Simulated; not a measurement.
# PbSc, r2SCAN: a self-consistent calculation at fixed positions

Program: an electronic-structure code (development build), plane waves with its own PAW datasets. The cell is a known structure type with other elements put in, at an estimated volume, with no exact symmetry. It was generated, and needn't be a real material.

## Input

Lengths are in Å, energies in eV and positions fractional. Keys for the starting density, mixing and convergence are left out.

```yaml
crystal:
  lattice:
    - [3.52879915, 0.01380043, 0.01974556]
    - [0.01380043, 3.83176947, 0.04347519]
    - [0.01974556, 0.04347519, 3.62800325]
  atoms:
    - { symbol: Pb, position: [0.072535, 0.898383, 0.041889] }
    - { symbol: Sc, position: [0.502489, 0.432647, 0.511283] }
kpoints:
  mp_grid: { grid: [5, 5, 5], shift: [0.5, 0.0, 0.5] }
magnetization:
  spin_polarized: false
scf:
  occupations: { method: methfessel_paxton, width: 0.023 }
  lower_state_search: "off"
hamiltonian:
  pseudopotentials: { kind: paw }
  xc: r2scan
basis:
  ecutwfc: 500
```

## Result

- Free energy: -14062.0197 eV per cell, -7031.0099 eV per atom (its zero depends on the PAW datasets)
- Energy extrapolated to zero smearing: -14062.0197 eV per cell
- Valence electrons: 25
- k-points at the start of the run: 63
- Spin: not polarised

Electrons near each atom are the smooth valence density's integral over a sphere (radii in Å: Pb 1.40, Sc 1.40). The spheres may overlap, only waves up to 11 Å⁻¹ are summed, and the values aren't ionic charges.

| Atom | Electrons |
|---|---|
| Pb 1 | 12.22 |
| Sc 2 | 9.43 |

Long-wave Fourier components of the smooth valence density, as its integral over the cell times exp(-iG·r), in electrons:

| h k l | d, Å | Re | Im |
|---|---|---|---|
| 0 1 0 | 3.831 | 0.64 | 2.49 |
| 0 0 1 | 3.627 | 1.46 | -1.84 |
| 1 0 0 | 3.529 | 0.80 | -3.80 |
| 0 1 1 | 2.665 | 11.4 | 4.34 |
| 1 1 0 | 2.605 | 11.3 | 3.35 |
| 0 1 -1 | 2.604 | 8.76 | 7.55 |
| 1 -1 0 | 2.586 | 7.84 | -7.89 |
| 1 0 1 | 2.543 | 9.98 | -4.51 |
| 1 0 -1 | 2.515 | 11.3 | -0.86 |
| 1 1 1 | 2.140 | 0.49 | -1.86 |
| 1 -1 -1 | 2.113 | -1.00 | -1.82 |
| 1 -1 1 | 2.098 | -2.86 | -2.29 |
| 1 1 -1 | 2.092 | 0.22 | -0.06 |
| 0 2 0 | 1.915 | 3.68 | 6.59 |

This state isn't known to be the ground state.
